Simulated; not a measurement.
# Cu2P2Na4, PBE: a self-consistent calculation at fixed positions

Program: an electronic-structure code (development build), plane waves with its own PAW datasets. The cell is a slab in vacuum. It was generated, and needn't be a real material.

## Input

Lengths are in Å, energies in eV and positions fractional. Keys for the starting density, mixing and convergence are left out.

```yaml
crystal:
  lattice:
    - [5.492364, 0.0, 0.0]
    - [1.112405, 5.567281, 0.0]
    - [0.0, 0.0, 15.212643]
  atoms:
    - { symbol: Cu, position: [0.471323, 0.446582, 0.062296] }
    - { symbol: Cu, position: [0.404532, 0.521612, 0.208711] }
    - { symbol: P, position: [0.191315, 0.801269, 0.316859] }
    - { symbol: P, position: [0.756858, 0.334927, 0.137106] }
    - { symbol: Na, position: [0.660165, 0.986362, 0.321238] }
    - { symbol: Na, position: [0.29085, 0.045881, 0.153431] }
    - { symbol: Na, position: [0.012784, 0.69187, 0.125494] }
    - { symbol: Na, position: [0.027665, 0.382611, 0.316635] }
kpoints:
  mp_grid: { grid: [4, 3, 1], shift: [0.5, 0.5, 0.0] }
magnetization:
  spin_polarized: false
scf:
  occupations: { method: fermi_dirac }
  lower_state_search: "off"
hamiltonian:
  pseudopotentials: { kind: paw }
  xc: pbe
basis:
  ecutwfc: 420
```

## Result

- Free energy: -20706.1275 eV per cell, -2588.2659 eV per atom (its zero depends on the PAW datasets)
- Energy extrapolated to zero smearing: -20706.1129 eV per cell
- Valence electrons: 84
- k-points at the start of the run: 6
- Spin: not polarised

Electrons near each atom are the smooth valence density's integral over a sphere (radii in Å: Cu 1.40, P 1.39, Na 1.40). The spheres may overlap, only waves up to 11 Å⁻¹ are summed, and the values aren't ionic charges.

| Atom | Electrons |
|---|---|
| Cu 1 | 18.76 |
| Cu 2 | 18.63 |
| P 3 | 4.28 |
| P 4 | 4.87 |
| Na 5 | 8.22 |
| Na 6 | 8.28 |
| Na 7 | 8.38 |
| Na 8 | 8.27 |

Long-wave Fourier components of the smooth valence density, as its integral over the cell times exp(-iG·r), in electrons:

| h k l | d, Å | Re | Im |
|---|---|---|---|
| 0 0 1 | 15.213 | 27.2 | -63.0 |
| 0 0 2 | 7.606 | -20.5 | -26.3 |
| 0 1 0 | 5.567 | -27.6 | -2.35 |
| 1 0 0 | 5.386 | -20.4 | -15.7 |
| 0 1 1 | 5.228 | -19.6 | 14.5 |
| 0 1 -1 | 5.228 | -20.0 | -19.8 |
| 1 0 1 | 5.077 | -29.6 | 3.29 |
| 1 0 -1 | 5.077 | -3.67 | -19.9 |
| 0 0 3 | 5.071 | -3.24 | -7.45 |
| 0 1 2 | 4.492 | -0.48 | 15.6 |
| 0 1 -2 | 4.492 | -1.00 | -23.3 |
| 1 0 2 | 4.396 | -15.0 | 22.9 |
| 1 0 -2 | 4.396 | 10.2 | -8.56 |
| 1 1 0 | 4.317 | 18.2 | 16.7 |

This state isn't known to be the ground state.
